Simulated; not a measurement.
# Pb2RhTeO6, a composed functional: a self-consistent calculation at fixed positions

Program: an electronic-structure code (development build), plane waves with its own PAW datasets. The cell is a known structure type with other elements put in, then strained and with its atoms displaced. It was generated, and needn't be a real material.

## Input

Lengths are in Å, energies in eV and positions fractional. Keys for the starting density, mixing and convergence are left out.

```yaml
crystal:
  lattice:
    - [-2.792352, 2.695967, 4.013964]
    - [3.039989, -2.879653, 4.319047]
    - [2.80379, 2.89109, -4.143889]
  atoms:
    - { symbol: Pb, position: [0.251478, 0.70753, 0.473713] }
    - { symbol: Pb, position: [0.753567, 0.268285, 0.54788] }
    - { symbol: Rh, position: [0.011401, 0.004402, 0.011431] }
    - { symbol: Te, position: [0.534629, 0.480614, 0.013192] }
    - { symbol: O, position: [0.26577, 0.291447, 0.538023] }
    - { symbol: O, position: [0.213513, 0.7232, 0.000285] }
    - { symbol: O, position: [0.7406, 0.766334, 0.483053] }
    - { symbol: O, position: [0.713413, 0.233406, 0.972472] }
    - { symbol: O, position: [0.248508, 0.256836, 0.993801] }
    - { symbol: O, position: [0.757232, 0.731617, 0.013975] }
kpoints:
  mp_grid: { grid: [2, 2, 3], shift: [0, 0, 0] }
magnetization:
  spin_polarized: false
scf:
  occupations: { method: cold, width: 0.0216 }
hamiltonian:
  pseudopotentials: { kind: paw }
  xc:
    exchange: pbe
    correlation: pbe
    exx: { coeff: 0.315, omega: 0.147 }
basis:
  ecutwfc: 420
```

## Result

The hybrid ran on the mesh above. Its free energy and density were then corrected to a 4×4×5 mesh, by adding the change that a PBE run showed between the two meshes.

- Free energy: -40607.2634 eV per cell, -4060.7263 eV per atom (its zero depends on the PAW datasets)
- Valence electrons: 97
- k-points at the start of the run: 8
- Spin: not polarised

Electrons near each atom are the smooth valence density's integral over a sphere (radii in Å: Pb 1.40, Rh 1.40, Te 1.40, O 0.95). The spheres may overlap, only waves up to 11 Å⁻¹ are summed, and the values aren't ionic charges.

| Atom | Electrons |
|---|---|
| Pb 1 | 11.70 |
| Pb 2 | 11.71 |
| Rh 3 | 16.24 |
| Te 4 | 15.20 |
| O 5 | 5.75 |
| O 6 | 5.65 |
| O 7 | 5.72 |
| O 8 | 5.90 |
| O 9 | 5.69 |
| O 10 | 5.70 |

Long-wave Fourier components of the smooth valence density, as its integral over the cell times exp(-iG·r), in electrons:

| h k l | d, Å | Re | Im |
|---|---|---|---|
| 0 1 0 | 4.917 | -4.40 | -2.02 |
| 0 1 -1 | 4.736 | -2.90 | -1.90 |
| 1 0 -1 | 4.648 | 5.78 | 1.85 |
| 1 0 0 | 4.540 | 1.39 | 1.50 |
| 1 1 -1 | 4.158 | 15.3 | -1.95 |
| 0 0 1 | 4.046 | 16.1 | 0.70 |
| 1 -1 0 | 4.022 | 15.1 | -2.43 |
| 0 2 -1 | 3.004 | 24.7 | 1.09 |
| 1 -1 -1 | 2.918 | 23.6 | -4.60 |
| 1 1 0 | 2.912 | 24.1 | 3.77 |
| 1 1 -2 | 2.888 | 23.8 | 5.44 |
| 1 -1 1 | 2.791 | 22.9 | -9.85 |
| 2 0 -1 | 2.789 | 23.4 | -6.00 |
| 1 2 -1 | 2.564 | 3.15 | -1.24 |

This state isn't known to be the ground state.
